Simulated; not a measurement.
# Ir12Sb12S12, a composed functional: a self-consistent calculation at fixed positions

Program: an electronic-structure code (development build), plane waves with its own PAW datasets. The cell is a slab in vacuum. It was generated, and needn't be a real material.

## Input

Lengths are in Å, energies in eV and positions fractional. Keys for the starting density, mixing and convergence are left out.

```yaml
crystal:
  lattice:
    - [6.079828, 0.0, 0.0]
    - [0.003905, -6.072994, 0.0]
    - [0.0, 0.0, 34.37626124]
  atoms:
    - { symbol: Ir, position: [0.003699, 0.008813, 0.24802426] }
    - { symbol: Ir, position: [0.999104, 0.012104, 0.42241615] }
    - { symbol: Ir, position: [0.012898, 0.010109, 0.59964858] }
    - { symbol: Ir, position: [0.007675, 0.507753, 0.33187454] }
    - { symbol: Ir, position: [0.015462, 0.493694, 0.50836169] }
    - { symbol: Ir, position: [0.027477, 0.506071, 0.68207408] }
    - { symbol: Ir, position: [0.505533, 0.502601, 0.24726366] }
    - { symbol: Ir, position: [0.511859, 0.487614, 0.4238977] }
    - { symbol: Ir, position: [0.513705, 0.486725, 0.60134192] }
    - { symbol: Ir, position: [0.484293, 0.006881, 0.33273788] }
    - { symbol: Ir, position: [0.495305, 0.002438, 0.51095261] }
    - { symbol: Ir, position: [0.526926, 0.003294, 0.68297617] }
    - { symbol: Sb, position: [0.369378, 0.373172, 0.31153469] }
    - { symbol: Sb, position: [0.369283, 0.370947, 0.48888878] }
    - { symbol: Sb, position: [0.374411, 0.377467, 0.66199017] }
    - { symbol: Sb, position: [0.625176, 0.874939, 0.26696005] }
    - { symbol: Sb, position: [0.628324, 0.86826, 0.44049491] }
    - { symbol: Sb, position: [0.6232, 0.84274, 0.61748673] }
    - { symbol: Sb, position: [0.133342, 0.88881, 0.3111634] }
    - { symbol: Sb, position: [0.131213, 0.864992, 0.48655921] }
    - { symbol: Sb, position: [0.139341, 0.864368, 0.66475141] }
    - { symbol: Sb, position: [0.872722, 0.3653, 0.26309936] }
    - { symbol: Sb, position: [0.894019, 0.381889, 0.4432913] }
    - { symbol: Sb, position: [0.869776, 0.375914, 0.61980729] }
    - { symbol: S, position: [0.610381, 0.603997, 0.35604083] }
    - { symbol: S, position: [0.624111, 0.616037, 0.53305608] }
    - { symbol: S, position: [0.608687, 0.628039, 0.70918546] }
    - { symbol: S, position: [0.364801, 0.111831, 0.3985148] }
    - { symbol: S, position: [0.391533, 0.124671, 0.57833635] }
    - { symbol: S, position: [0.388868, 0.128936, 0.75273635] }
    - { symbol: S, position: [0.889763, 0.123879, 0.35398792] }
    - { symbol: S, position: [0.893441, 0.130455, 0.53204134] }
    - { symbol: S, position: [0.866455, 0.122476, 0.70760478] }
    - { symbol: S, position: [0.115676, 0.615681, 0.40120485] }
    - { symbol: S, position: [0.131453, 0.612199, 0.57751446] }
    - { symbol: S, position: [0.132954, 0.616585, 0.74808801] }
kpoints:
  mp_grid: { grid: [3, 3, 1], shift: [0.0, 0.0, 0.0] }
magnetization:
  spin_polarized: false
scf:
  occupations: { method: cold, width: 0.0995 }
  lower_state_search: "off"
hamiltonian:
  pseudopotentials: { kind: paw }
  xc: { exchange: { rpbe: 0.32, b88: 0.68 }, correlation: pbe }
efield:
  axis: 3
  dipole_correction: true
  amplitude: -0.155
basis:
  ecutwfc: 420
```

## Result

- Free energy: -232477.6190 eV per cell, -6457.7116 eV per atom (its zero depends on the PAW datasets)
- Energy extrapolated to zero smearing: -232477.6257 eV per cell
- Valence electrons: 456
- k-points at the start of the run: 5
- Spin: not polarised

Electrons near each atom are the smooth valence density's integral over a sphere (radii in Å: Ir 1.40, Sb 1.40, S 1.32). The spheres may overlap, only waves up to 11 Å⁻¹ are summed, and the values aren't ionic charges.

| Atom | Electrons |
|---|---|
| Ir 1 | 16.19 |
| Ir 2 | 16.30 |
| Ir 3 | 16.15 |
| Ir 4 | 16.14 |
| Ir 5 | 16.36 |
| Ir 6 | 16.38 |
| Ir 7 | 16.11 |
| Ir 8 | 16.22 |
| Ir 9 | 16.62 |
| Ir 10 | 16.30 |
| Ir 11 | 16.12 |
| Ir 12 | 16.18 |
| Sb 13 | 13.50 |
| Sb 14 | 13.53 |
| Sb 15 | 13.62 |
| Sb 16 | 13.32 |
| Sb 17 | 13.34 |
| Sb 18 | 13.49 |
| Sb 19 | 13.56 |
| Sb 20 | 13.41 |
| Sb 21 | 13.45 |
| Sb 22 | 13.41 |
| Sb 23 | 13.56 |
| Sb 24 | 13.58 |
| S 25 | 5.34 |
| S 26 | 5.32 |
| S 27 | 5.14 |
| S 28 | 5.41 |
| S 29 | 5.42 |
| S 30 | 4.86 |
| S 31 | 5.35 |
| S 32 | 5.34 |
| S 33 | 5.24 |
| S 34 | 5.38 |
| S 35 | 5.33 |
| S 36 | 4.93 |

Long-wave Fourier components of the smooth valence density, as its integral over the cell times exp(-iG·r), in electrons:

| h k l | d, Å | Re | Im |
|---|---|---|---|
| 0 0 1 | 34.376 | -272 | -35.5 |
| 0 0 2 | 17.188 | -24.5 | -8.52 |
| 0 0 3 | 11.459 | 87.5 | 42.5 |
| 0 0 4 | 8.594 | 20.5 | 17.8 |
| 0 0 5 | 6.875 | -54.6 | -82.6 |
| 1 0 0 | 6.080 | -0.94 | -6.36 |
| 0 1 0 | 6.073 | -3.48 | -4.62 |
| 1 0 1 | 5.987 | 10.7 | 2.87 |
| 1 0 -1 | 5.987 | -11.3 | 8.82 |
| 0 1 1 | 5.980 | 0.18 | -0.67 |
| 0 1 -1 | 5.980 | 6.23 | 6.00 |
| 1 0 2 | 5.732 | 6.46 | 2.09 |
| 1 0 -2 | 5.732 | -2.06 | -3.50 |
| 0 0 6 | 5.729 | 5.90 | 55.5 |

This state isn't known to be the ground state.
